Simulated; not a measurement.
# NaBi3, a composed functional: a self-consistent calculation at fixed positions

Program: an electronic-structure code (development build), plane waves with its own PAW datasets. The cell is a known structure type with other elements put in, at an estimated volume. It was generated, and needn't be a real material.

## Input

Lengths are in Å, energies in eV and positions fractional. Keys for the starting density, mixing and convergence are left out.

```yaml
crystal:
  lattice:
    - [4.922015, 0.0, 0.0]
    - [0.0, 4.922015, 0.0]
    - [0.0, 0.0, 4.922015]
  atoms:
    - { symbol: Na, position: [0.0, 0.0, 0.0] }
    - { symbol: Bi, position: [0.0, 0.5, 0.5] }
    - { symbol: Bi, position: [0.5, 0.0, 0.5] }
    - { symbol: Bi, position: [0.5, 0.5, 0.0] }
kpoints:
  mp_grid: { grid: [4, 4, 4], shift: [0.0, 0.0, 0.0] }
magnetization:
  spin_polarized: false
scf:
  occupations: { method: tetrahedron }
  lower_state_search: "off"
hamiltonian:
  pseudopotentials: { kind: paw }
  xc: { exchange: { slater: 0.87, rpw86: 0.13 }, correlation: pbesol }
basis:
  ecutwfc: 420
```

## Result

- Free energy: -37668.3999 eV per cell, -9417.1000 eV per atom (its zero depends on the PAW datasets)
- Valence electrons: 54
- k-points at the start of the run: 10
- Spin: not polarised

Electrons near each atom are the smooth valence density's integral over a sphere (radii in Å: Na 1.40, Bi 1.40). The spheres may overlap, only waves up to 11 Å⁻¹ are summed, and the values aren't ionic charges.

| Atom | Electrons |
|---|---|
| Na 1 | 8.25 |
| Bi 2 | 12.76 |
| Bi 3 | 12.76 |
| Bi 4 | 12.76 |

Long-wave Fourier components of the smooth valence density, as its integral over the cell times exp(-iG·r), in electrons:

| h k l | d, Å | Re | Im |
|---|---|---|---|
| 0 0 1 | 4.922 | -3.70 | 0.00 |
| 0 1 0 | 4.922 | -3.70 | 0.00 |
| 1 0 0 | 4.922 | -3.70 | 0.00 |
| 0 1 1 | 3.480 | -2.14 | 0.00 |
| 0 1 -1 | 3.480 | -2.14 | 0.00 |
| 1 0 1 | 3.480 | -2.14 | 0.00 |
| 1 0 -1 | 3.480 | -2.14 | 0.00 |
| 1 1 0 | 3.480 | -2.14 | 0.00 |
| 1 -1 0 | 3.480 | -2.14 | 0.00 |
| 1 1 1 | 2.842 | 28.6 | 0.00 |
| 1 1 -1 | 2.842 | 28.6 | 0.00 |
| 1 -1 1 | 2.842 | 28.6 | 0.00 |
| 1 -1 -1 | 2.842 | 28.6 | 0.00 |
| 0 0 2 | 2.461 | 24.4 | 0.00 |

This state isn't known to be the ground state.
